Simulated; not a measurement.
# Tl2Cl2O8, a composed functional: a self-consistent calculation at fixed positions

Program: an electronic-structure code (development build), plane waves with its own PAW datasets. The cell is a slab in vacuum. It was generated, and needn't be a real material.

## Input

Lengths are in Å, energies in eV and positions fractional. Keys for the starting density, mixing and convergence are left out.

```yaml
crystal:
  lattice:
    - [5.378456, 0.0, 0.0]
    - [2.742361, -4.651245, 0.0]
    - [0.0, 0.0, 24.27865875]
  atoms:
    - { symbol: Tl, position: [0.735497, 0.739003, 0.44535398] }
    - { symbol: Tl, position: [0.067476, 0.030359, 0.62604488] }
    - { symbol: Cl, position: [0.060945, 0.071568, 0.35010171] }
    - { symbol: Cl, position: [0.353937, 0.413318, 0.53353343] }
    - { symbol: O, position: [0.212673, 0.263754, 0.37036] }
    - { symbol: O, position: [0.541862, 0.610758, 0.55804377] }
    - { symbol: O, position: [0.403954, 0.40985, 0.46973899] }
    - { symbol: O, position: [0.717007, 0.752691, 0.64989829] }
    - { symbol: O, position: [0.714685, 0.199856, 0.37337382] }
    - { symbol: O, position: [0.058342, 0.612342, 0.55479152] }
    - { symbol: O, position: [0.187162, 0.742225, 0.38873825] }
    - { symbol: O, position: [0.580753, 0.086008, 0.56177791] }
kpoints:
  mp_grid: { grid: [4, 4, 1], shift: [0.0, 0.0, 0.0] }
magnetization:
  spin_polarized: false
scf:
  occupations: { method: cold, width: 0.0189 }
  lower_state_search: "off"
hamiltonian:
  pseudopotentials: { kind: paw }
  xc: { exchange: rpbe, correlation: pbe }
efield:
  axis: 3
  dipole_correction: true
  amplitude: 0.156
basis:
  ecutwfc: 420
```

## Result

- Free energy: -29613.1396 eV per cell, -2467.7616 eV per atom (its zero depends on the PAW datasets)
- Energy extrapolated to zero smearing: -29613.1386 eV per cell
- Valence electrons: 88
- k-points at the start of the run: 10
- Spin: not polarised

Electrons near each atom are the smooth valence density's integral over a sphere (radii in Å: Tl 1.40, Cl 1.28, O 0.95). The spheres may overlap, only waves up to 11 Å⁻¹ are summed, and the values aren't ionic charges.

| Atom | Electrons |
|---|---|
| Tl 1 | 11.10 |
| Tl 2 | 11.03 |
| Cl 3 | 6.80 |
| Cl 4 | 8.14 |
| O 5 | 5.50 |
| O 6 | 5.38 |
| O 7 | 5.66 |
| O 8 | 5.19 |
| O 9 | 5.48 |
| O 10 | 5.79 |
| O 11 | 5.42 |
| O 12 | 5.50 |

Long-wave Fourier components of the smooth valence density, as its integral over the cell times exp(-iG·r), in electrons:

| h k l | d, Å | Re | Im |
|---|---|---|---|
| 0 0 1 | 24.279 | -70.9 | -1.71 |
| 0 0 2 | 12.139 | 30.7 | 1.51 |
| 0 0 3 | 8.093 | 7.72 | 1.15 |
| 0 0 4 | 6.070 | -24.7 | -5.10 |
| 0 0 5 | 4.856 | 18.5 | 8.33 |
| 1 1 0 | 4.679 | 0.95 | 7.02 |
| 0 1 0 | 4.651 | 1.95 | 4.81 |
| 1 0 0 | 4.633 | 1.08 | -0.47 |
| 1 1 1 | 4.595 | 3.17 | -10.7 |
| 1 1 -1 | 4.595 | -1.71 | -7.20 |
| 0 1 1 | 4.568 | -4.34 | -3.58 |
| 0 1 -1 | 4.568 | 9.47 | -6.91 |
| 1 0 1 | 4.551 | -0.76 | -1.04 |
| 1 0 -1 | 4.551 | 6.35 | 1.23 |

This state isn't known to be the ground state.
